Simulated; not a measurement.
# Ti2O, PBE with spin-orbit coupling: a self-consistent calculation at fixed positions

Program: an electronic-structure code (development build), plane waves with its own PAW datasets. The cell is a crystal's, with a point defect. It was generated, and needn't be a real material.

## Input

Lengths are in Å, energies in eV and positions fractional. Keys for the starting density, mixing and convergence are left out.

```yaml
crystal:
  lattice:
    - [-1.986053, 3.950483, 1.923503]
    - [2.044455, -0.045998, 2.073902]
    - [1.962873, 1.945859, 0.035584]
  atoms:
    - { symbol: Ti, position: [0.005149, 0.990751, 0.010122], spin: 1, spin_axis: [0.71012, 0.70396, 0.01287] }
    - { symbol: Ti, position: [0.498748, 0.51836, 0.000906], spin: 1, spin_axis: [0.71012, 0.70396, 0.01287] }
    - { symbol: O, position: [0.742058, 0.244492, 0.531542] }
kpoints:
  mp_grid: { grid: [4, 7, 8], shift: [0.0, 0.5, 0.0] }
magnetization:
  noncollinear: true
  spin_orbit: true
scf:
  occupations: { method: fermi_dirac }
hamiltonian:
  pseudopotentials: { kind: paw_fr }
  xc: pbe
basis:
  ecutwfc: 420
```

## Result

- Free energy: -5568.7883 eV per cell, -1856.2628 eV per atom (its zero depends on the PAW datasets)
- Energy extrapolated to zero smearing: -5568.7543 eV per cell
- Valence electrons: 30
- k-points at the start of the run: 224
- Spin: spinor wavefunctions, with every site's spin moment under 0.01 μB

Electrons near each atom are the smooth valence density's integral over a sphere (radii in Å: Ti 1.40, O 0.95). The spheres may overlap, only waves up to 11 Å⁻¹ are summed, and the values aren't ionic charges.

| Atom | Electrons |
|---|---|
| Ti 1 | 11.70 |
| Ti 2 | 11.86 |
| O 3 | 5.95 |

Long-wave Fourier components of the smooth valence density, as its integral over the cell times exp(-iG·r), in electrons:

| h k l | d, Å | Re | Im |
|---|---|---|---|
| 1 0 0 | 4.527 | -0.26 | 4.64 |
| 0 1 0 | 2.480 | 0.15 | -2.73 |
| 0 1 1 | 2.412 | 0.64 | 4.35 |
| 1 -1 0 | 2.379 | 8.12 | 0.14 |
| 1 0 1 | 2.368 | -0.58 | -4.16 |
| 1 1 1 | 2.306 | 7.87 | -0.45 |
| 2 0 0 | 2.264 | 7.61 | -0.63 |
| 0 0 1 | 2.253 | 7.71 | 0.31 |
| 1 1 0 | 2.016 | 12.8 | -0.13 |
| 1 -1 -1 | 1.986 | 12.5 | 1.14 |
| 2 0 1 | 1.971 | 12.4 | -0.86 |
| 2 -1 0 | 1.862 | 0.18 | -3.73 |
| 2 1 1 | 1.821 | -0.15 | -2.37 |
| 1 0 -1 | 1.787 | 0.65 | -2.28 |

This state isn't known to be the ground state.
